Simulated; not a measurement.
# Ru6As12, PBE: a self-consistent calculation at fixed positions

Program: an electronic-structure code (development build), plane waves with its own PAW datasets. The cell is a slab in vacuum. It was generated, and needn't be a real material.

## Input

Lengths are in Å, energies in eV and positions fractional. Keys for the starting density, mixing and convergence are left out.

```yaml
crystal:
  lattice:
    - [3.017005, 0.0, 0.0]
    - [-0.097352, -6.117046, 0.0]
    - [0.0, 0.0, 24.815027]
  atoms:
    - { symbol: Ru, position: [0.040602, 0.000677, 0.088508] }
    - { symbol: Ru, position: [0.045804, 0.986309, 0.295493] }
    - { symbol: Ru, position: [0.06121, 0.966077, 0.522709] }
    - { symbol: Ru, position: [0.613428, 0.506384, 0.193401] }
    - { symbol: Ru, position: [0.561989, 0.443634, 0.411771] }
    - { symbol: Ru, position: [0.691466, 0.472407, 0.63369] }
    - { symbol: As, position: [0.041568, 0.365535, 0.136511] }
    - { symbol: As, position: [0.142333, 0.355311, 0.346955] }
    - { symbol: As, position: [0.100037, 0.359881, 0.559483] }
    - { symbol: As, position: [0.037849, 0.585357, 0.052473] }
    - { symbol: As, position: [0.091302, 0.638357, 0.267817] }
    - { symbol: As, position: [0.140991, 0.609339, 0.481514] }
    - { symbol: As, position: [0.478917, 0.135813, 0.017505] }
    - { symbol: As, position: [0.53469, 0.134654, 0.238343] }
    - { symbol: As, position: [0.663029, 0.110828, 0.445481] }
    - { symbol: As, position: [0.586085, 0.853234, 0.163895] }
    - { symbol: As, position: [0.648078, 0.79177, 0.37007] }
    - { symbol: As, position: [0.627845, 0.850791, 0.598096] }
kpoints:
  mp_grid: { grid: [6, 3, 1], shift: [0.0, 0.0, 0.0] }
magnetization:
  spin_polarized: false
scf:
  occupations: { method: fermi_dirac }
  lower_state_search: "off"
hamiltonian:
  pseudopotentials: { kind: paw }
  xc: pbe
basis:
  ecutwfc: 420
```

## Result

- Free energy: -93542.7834 eV per cell, -5196.8213 eV per atom (its zero depends on the PAW datasets)
- Energy extrapolated to zero smearing: -93542.6299 eV per cell
- Valence electrons: 276
- k-points at the start of the run: 10
- Spin: not polarised

Electrons near each atom are the smooth valence density's integral over a sphere (radii in Å: Ru 1.40, As 1.40). The spheres may overlap, only waves up to 11 Å⁻¹ are summed, and the values aren't ionic charges.

| Atom | Electrons |
|---|---|
| Ru 1 | 15.28 |
| Ru 2 | 15.75 |
| Ru 3 | 15.33 |
| Ru 4 | 15.93 |
| Ru 5 | 16.01 |
| Ru 6 | 15.02 |
| As 7 | 14.74 |
| As 8 | 14.64 |
| As 9 | 14.22 |
| As 10 | 13.82 |
| As 11 | 14.42 |
| As 12 | 14.28 |
| As 13 | 13.93 |
| As 14 | 14.61 |
| As 15 | 14.33 |
| As 16 | 14.38 |
| As 17 | 14.16 |
| As 18 | 14.06 |

Long-wave Fourier components of the smooth valence density, as its integral over the cell times exp(-iG·r), in electrons:

| h k l | d, Å | Re | Im |
|---|---|---|---|
| 0 0 1 | 24.815 | -53.1 | -109 |
| 0 0 2 | 12.408 | 25.4 | -42.6 |
| 0 0 3 | 8.272 | -4.95 | 1.43 |
| 0 0 4 | 6.204 | -9.34 | -22.1 |
| 0 1 0 | 6.117 | -7.87 | -2.24 |
| 0 1 1 | 5.939 | 11.6 | -9.51 |
| 0 1 -1 | 5.939 | 12.3 | -2.88 |
| 0 1 2 | 5.487 | 10.9 | -4.06 |
| 0 1 -2 | 5.487 | 3.14 | -11.8 |
| 0 0 5 | 4.963 | 18.0 | -13.9 |
| 0 1 3 | 4.918 | -9.09 | 1.74 |
| 0 1 -3 | 4.918 | 5.87 | -8.23 |
| 0 1 4 | 4.356 | 29.0 | -26.7 |
| 0 1 -4 | 4.356 | 18.5 | 19.5 |

This state isn't known to be the ground state.
